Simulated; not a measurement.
# Cu2Cl2F2, PBE0: a self-consistent calculation at fixed positions

Program: an electronic-structure code (development build), plane waves with its own PAW datasets. The cell is a known structure type with other elements put in, at an estimated volume. It was generated, and needn't be a real material.

## Input

Lengths are in Å, energies in eV and positions fractional. Keys for the starting density, mixing and convergence are left out.

```yaml
crystal:
  lattice:
    - [3.908872, 0.0, 0.0]
    - [0.0, 8.186916, 0.0]
    - [0.0, 0.0, 3.414576]
  atoms:
    - { symbol: Cu, position: [0.25, 0.11568, 0.75], spin: 1.0 }
    - { symbol: Cu, position: [0.75, 0.88432, 0.25], spin: -1.0 }
    - { symbol: Cl, position: [0.25, 0.33003, 0.25] }
    - { symbol: Cl, position: [0.75, 0.66997, 0.75] }
    - { symbol: F, position: [0.25, 0.95168, 0.25] }
    - { symbol: F, position: [0.75, 0.04832, 0.75] }
kpoints:
  mp_grid: { grid: [5, 3, 5], shift: [0, 0, 0] }
magnetization:
  spin_polarized: true
scf:
  occupations: { method: methfessel_paxton, width: 0.2203 }
hamiltonian:
  pseudopotentials: { kind: paw }
  xc: pbe0
basis:
  ecutwfc: 420
```

## Result

- Free energy: -17026.1326 eV per cell, -2837.6888 eV per atom (its zero depends on the PAW datasets)
- Energy extrapolated to zero smearing: -17026.1326 eV per cell
- Valence electrons: 66
- k-points at the start of the run: 18
- Spin: collinear
- Total spin moment of the cell: about 0.0 μB

Electrons near each atom are the smooth valence density's integral over a sphere (radii in Å: Cu 1.40, Cl 1.28, F 0.96). The spheres may overlap, only waves up to 11 Å⁻¹ are summed, and the values aren't ionic charges. The spin moments are the program's own, from other spheres that don't overlap.

| Atom | Electrons | Spin moment, μB |
|---|---|---|
| Cu 1 | 18.26 | 0.72 |
| Cu 2 | 18.26 | -0.72 |
| Cl 3 | 6.16 | 0.20 |
| Cl 4 | 6.16 | -0.20 |
| F 5 | 6.78 | 0.04 |
| F 6 | 6.78 | -0.04 |

Long-wave Fourier components of the smooth valence density, as its integral over the cell times exp(-iG·r), in electrons:

| h k l | d, Å | Re | Im |
|---|---|---|---|
| 0 1 0 | 8.187 | 33.7 | 0.00 |
| 0 2 0 | 4.093 | 8.46 | 0.00 |
| 1 1 0 | 3.527 | -24.3 | 0.00 |
| 1 -1 0 | 3.527 | 24.3 | 0.00 |
| 0 1 1 | 3.151 | 16.3 | 0.00 |
| 0 1 -1 | 3.151 | -16.3 | 0.00 |
| 1 2 0 | 2.827 | -16.6 | 0.00 |
| 1 -2 0 | 2.827 | 16.6 | 0.00 |
| 0 3 0 | 2.729 | -3.52 | 0.00 |
| 0 2 1 | 2.622 | 37.4 | 0.00 |
| 0 2 -1 | 2.622 | -37.4 | 0.00 |
| 1 0 1 | 2.572 | 11.4 | 0.00 |
| 1 0 -1 | 2.572 | -11.4 | 0.00 |
| 1 1 1 | 2.453 | 12.5 | 0.00 |

This state isn't known to be the ground state.
